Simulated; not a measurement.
# S2Na2Ru2, PBEsol: a self-consistent calculation at fixed positions

Program: an electronic-structure code (development build), plane waves with its own PAW datasets. The cell is a known structure type with other elements put in, then strained and with its atoms displaced. It was generated, and needn't be a real material.

## Input

Lengths are in Å, energies in eV and positions fractional. Keys for the starting density, mixing and convergence are left out.

```yaml
crystal:
  lattice:
    - [3.95235, 0.004529, 0.00338]
    - [0.004529, 3.935891, 0.020628]
    - [0.005622, 0.034313, 6.628179]
  atoms:
    - { symbol: S, position: [0.222767, 0.308019, 0.72439] }
    - { symbol: S, position: [0.721266, 0.679141, 0.288825] }
    - { symbol: Na, position: [0.26686, 0.289573, 0.204321] }
    - { symbol: Na, position: [0.817104, 0.726506, 0.81246] }
    - { symbol: Ru, position: [0.722875, 0.256073, 0.535905] }
    - { symbol: Ru, position: [0.22011, 0.86008, 0.487496] }
kpoints:
  mp_grid: { grid: [5, 5, 3], shift: [0.0, 0.0, 0.0] }
magnetization:
  spin_polarized: false
scf:
  occupations: { method: fermi_dirac }
  lower_state_search: "off"
hamiltonian:
  pseudopotentials: { kind: paw }
  xc: pbesol
basis:
  ecutwfc: 420
```

## Result

- Free energy: -16355.0282 eV per cell, -2725.8380 eV per atom (its zero depends on the PAW datasets)
- Energy extrapolated to zero smearing: -16354.9632 eV per cell
- Valence electrons: 62
- k-points at the start of the run: 38
- Spin: not polarised

Electrons near each atom are the smooth valence density's integral over a sphere (radii in Å: S 1.32, Na 1.40, Ru 1.40). The spheres may overlap, only waves up to 11 Å⁻¹ are summed, and the values aren't ionic charges.

| Atom | Electrons |
|---|---|
| S 1 | 5.62 |
| S 2 | 5.50 |
| Na 3 | 8.62 |
| Na 4 | 8.63 |
| Ru 5 | 15.50 |
| Ru 6 | 15.36 |

Long-wave Fourier components of the smooth valence density, as its integral over the cell times exp(-iG·r), in electrons:

| h k l | d, Å | Re | Im |
|---|---|---|---|
| 0 0 1 | 6.628 | -24.8 | 1.87 |
| 1 0 0 | 3.952 | 2.40 | -0.56 |
| 0 1 0 | 3.936 | 1.24 | -2.70 |
| 0 1 1 | 3.400 | -11.1 | 2.94 |
| 1 0 1 | 3.397 | -9.01 | 4.31 |
| 1 0 -1 | 3.392 | 10.4 | -3.46 |
| 0 1 -1 | 3.369 | -2.56 | 2.47 |
| 0 0 2 | 3.314 | 3.36 | -1.34 |
| 1 1 0 | 2.792 | 0.52 | -0.16 |
| 1 -1 0 | 2.786 | 1.40 | -10.9 |
| 1 1 1 | 2.581 | -20.0 | 5.36 |
| 1 -1 -1 | 2.574 | 13.8 | 9.61 |
| 1 1 -1 | 2.565 | -16.9 | 3.39 |
| 1 -1 1 | 2.562 | 18.5 | 4.31 |

This state isn't known to be the ground state.
